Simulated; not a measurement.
# Pt2Si2Th, PBE with spin-orbit coupling: a self-consistent calculation at fixed positions

Program: an electronic-structure code (development build), plane waves with its own PAW datasets. The cell is a known structure type with other elements put in, then strained and with its atoms displaced. It was generated, and needn't be a real material.

## Input

Lengths are in Å, energies in eV and positions fractional. Keys for the starting density, mixing and convergence are left out.

```yaml
crystal:
  lattice:
    - [0.026659, 4.237609, 0.045157]
    - [4.192427, 0.026659, 0.098603]
    - [1.992735, 2.07864, -4.942053]
  atoms:
    - { symbol: Pt, position: [0.745632, 0.307904, 0.498507] }
    - { symbol: Pt, position: [0.277778, 0.753643, 0.49924] }
    - { symbol: Si, position: [0.356156, 0.421665, 0.260315] }
    - { symbol: Si, position: [0.682555, 0.579273, 0.711131] }
    - { symbol: Th, position: [0.948503, 0.975218, 0.015008] }
kpoints:
  mp_grid: { grid: [5, 5, 4], shift: [0.5, 0.0, 0.0] }
magnetization:
  noncollinear: true
  spin_orbit: true
scf:
  occupations: { method: fermi_dirac }
hamiltonian:
  pseudopotentials: { kind: paw_fr }
  xc: pbe
basis:
  ecutwfc: 420
```

## Result

- Free energy: -39695.1578 eV per cell, -7939.0316 eV per atom (its zero depends on the PAW datasets)
- Energy extrapolated to zero smearing: -39695.1189 eV per cell
- Valence electrons: 56
- k-points at the start of the run: 51
- Spin: spinor wavefunctions, with every site's spin moment under 0.01 μB

Electrons near each atom are the smooth valence density's integral over a sphere (radii in Å: Pt 1.40, Si 1.40, Th 1.40). The spheres may overlap, only waves up to 11 Å⁻¹ are summed, and the values aren't ionic charges.

| Atom | Electrons |
|---|---|
| Pt 1 | 17.69 |
| Pt 2 | 17.44 |
| Si 3 | 4.01 |
| Si 4 | 5.14 |
| Th 5 | 8.53 |

Long-wave Fourier components of the smooth valence density, as its integral over the cell times exp(-iG·r), in electrons:

| h k l | d, Å | Re | Im |
|---|---|---|---|
| 0 0 1 | 5.009 | -22.8 | -0.99 |
| 1 0 0 | 3.932 | 0.97 | 2.39 |
| 0 1 0 | 3.930 | -2.00 | 1.84 |
| 1 0 1 | 3.873 | 5.48 | 1.29 |
| 0 1 1 | 3.802 | 8.82 | -0.56 |
| 1 1 1 | 2.997 | -15.4 | 7.01 |
| 1 -1 0 | 2.961 | -15.2 | -2.14 |
| 0 1 -1 | 2.672 | 6.92 | 0.01 |
| 1 0 -1 | 2.650 | 5.78 | 0.69 |
| 1 1 0 | 2.628 | 20.7 | -3.79 |
| 1 0 2 | 2.596 | 1.74 | 0.57 |
| 1 -1 1 | 2.570 | 20.6 | 2.44 |
| 0 1 2 | 2.554 | 0.64 | 0.69 |
| 1 -1 -1 | 2.529 | 18.9 | 2.84 |

This state isn't known to be the ground state.
